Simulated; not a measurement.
# Ba4As2, PBE: a self-consistent calculation at fixed positions

Program: an electronic-structure code (development build), plane waves with its own PAW datasets. The cell is strained, with displaced atoms. It was generated, and needn't be a real material.

## Input

Lengths are in Å, energies in eV and positions fractional. Keys for the starting density, mixing and convergence are left out.

```yaml
crystal:
  lattice:
    - [0.003951, 5.012667, 0.00653]
    - [5.027388, 0.003951, -0.011694]
    - [2.535456, 2.49726, -8.520876]
  atoms:
    - { symbol: Ba, position: [0.465328, 0.989424, 0.025462] }
    - { symbol: Ba, position: [0.982667, 0.531809, 0.970794] }
    - { symbol: Ba, position: [0.32811, 0.334454, 0.353083] }
    - { symbol: Ba, position: [0.717154, 0.640065, 0.649487] }
    - { symbol: As, position: [0.125677, 0.095485, 0.73065] }
    - { symbol: As, position: [0.852158, 0.881073, 0.272842] }
kpoints:
  mp_grid: { grid: [4, 4, 2], shift: [0.5, 0.5, 0.5] }
magnetization:
  spin_polarized: false
scf:
  occupations: { method: fermi_dirac }
  lower_state_search: "off"
hamiltonian:
  pseudopotentials: { kind: paw }
  xc: pbe
basis:
  ecutwfc: 420
```

## Result

- Free energy: -33515.1476 eV per cell, -5585.8579 eV per atom (its zero depends on the PAW datasets)
- Energy extrapolated to zero smearing: -33515.0936 eV per cell
- Valence electrons: 70
- k-points at the start of the run: 16
- Spin: not polarised

Electrons near each atom are the smooth valence density's integral over a sphere (radii in Å: Ba 1.40, As 1.40). The spheres may overlap, only waves up to 11 Å⁻¹ are summed, and the values aren't ionic charges.

| Atom | Electrons |
|---|---|
| Ba 1 | 7.45 |
| Ba 2 | 7.47 |
| Ba 3 | 7.37 |
| Ba 4 | 7.38 |
| As 5 | 14.04 |
| As 6 | 14.01 |

Long-wave Fourier components of the smooth valence density, as its integral over the cell times exp(-iG·r), in electrons:

| h k l | d, Å | Re | Im |
|---|---|---|---|
| 0 0 1 | 8.518 | 2.94 | 0.32 |
| 0 1 1 | 4.828 | 9.14 | 0.07 |
| 0 1 0 | 4.816 | 12.9 | 2.61 |
| 1 0 0 | 4.812 | 12.5 | 1.07 |
| 1 0 1 | 4.805 | 9.91 | 3.46 |
| 0 0 2 | 4.259 | -16.3 | 0.83 |
| 0 1 2 | 3.773 | -12.4 | -2.53 |
| 1 0 -1 | 3.763 | -9.98 | -4.95 |
| 0 1 -1 | 3.756 | -6.98 | 2.31 |
| 1 0 2 | 3.753 | -10.3 | 0.22 |
| 1 1 1 | 3.553 | 22.2 | 1.36 |
| 1 -1 0 | 3.547 | 22.0 | -3.96 |
| 1 1 2 | 3.280 | -18.9 | -1.32 |
| 1 -1 -1 | 3.280 | -20.4 | -0.43 |

This state isn't known to be the ground state.
